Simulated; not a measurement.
# ScB12, r2SCAN: a self-consistent calculation at fixed positions

Program: an electronic-structure code (development build), plane waves with its own PAW datasets. The cell is strained, with displaced atoms. It was generated, and needn't be a real material.

## Input

Lengths are in Å, energies in eV and positions fractional. Keys for the starting density, mixing and convergence are left out.

```yaml
crystal:
  lattice:
    - [-0.000362, 3.72621, 3.726703]
    - [3.726324, -7.2e-05, 3.726413]
    - [3.726926, 3.726522, -0.000674]
  atoms:
    - { symbol: Sc, position: [0.0083, 0.993581, 0.993035] }
    - { symbol: B, position: [0.839764, 0.488716, 0.500512] }
    - { symbol: B, position: [0.830862, 0.48, 0.17329] }
    - { symbol: B, position: [0.492137, 0.843469, 0.170014] }
    - { symbol: B, position: [0.501082, 0.818286, 0.495909] }
    - { symbol: B, position: [0.181077, 0.508771, 0.482935] }
    - { symbol: B, position: [0.498233, 0.154713, 0.500191] }
    - { symbol: B, position: [0.51252, 0.151689, 0.834444] }
    - { symbol: B, position: [0.160672, 0.492342, 0.841767] }
    - { symbol: B, position: [0.158195, 0.844458, 0.498391] }
    - { symbol: B, position: [0.489291, 0.519303, 0.832881] }
    - { symbol: B, position: [0.499221, 0.495453, 0.168364] }
    - { symbol: B, position: [0.818236, 0.179298, 0.497496] }
kpoints:
  mp_grid: { grid: [4, 4, 4], shift: [0.0, 0.0, 0.0] }
magnetization:
  spin_polarized: false
scf:
  occupations: { method: fermi_dirac }
  lower_state_search: "off"
hamiltonian:
  pseudopotentials: { kind: paw }
  xc: r2scan
basis:
  ecutwfc: 500
```

## Result

- Free energy: -4021.2579 eV per cell, -309.3275 eV per atom (its zero depends on the PAW datasets)
- Energy extrapolated to zero smearing: -4021.2138 eV per cell
- Valence electrons: 47
- k-points at the start of the run: 36
- Spin: not polarised

Electrons near each atom are the smooth valence density's integral over a sphere (radii in Å: Sc 1.40, B 1.15). The spheres may overlap, only waves up to 11 Å⁻¹ are summed, and the values aren't ionic charges.

| Atom | Electrons |
|---|---|
| Sc 1 | 9.48 |
| B 2 | 3.43 |
| B 3 | 3.55 |
| B 4 | 3.50 |
| B 5 | 3.64 |
| B 6 | 3.50 |
| B 7 | 3.41 |
| B 8 | 3.44 |
| B 9 | 3.35 |
| B 10 | 3.44 |
| B 11 | 3.45 |
| B 12 | 3.57 |
| B 13 | 3.69 |

Long-wave Fourier components of the smooth valence density, as its integral over the cell times exp(-iG·r), in electrons:

| h k l | d, Å | Re | Im |
|---|---|---|---|
| 0 0 1 | 4.304 | 1.79 | -0.12 |
| 1 0 0 | 4.303 | 1.69 | -0.43 |
| 0 1 0 | 4.303 | 2.06 | 0.19 |
| 1 1 1 | 4.303 | 1.78 | 0.14 |
| 1 1 0 | 3.727 | 7.62 | -0.42 |
| 0 1 1 | 3.727 | 6.91 | 0.83 |
| 1 0 1 | 3.726 | 7.16 | -0.22 |
| 1 0 -1 | 2.636 | 2.45 | -0.66 |
| 0 1 -1 | 2.635 | 2.51 | -0.28 |
| 1 1 2 | 2.635 | 2.20 | 0.31 |
| 1 -1 0 | 2.635 | 1.66 | -0.12 |
| 2 1 1 | 2.635 | 2.16 | -0.54 |
| 1 2 1 | 2.635 | 1.81 | 0.82 |
| 1 1 -1 | 2.248 | 6.73 | -0.10 |

This state isn't known to be the ground state.
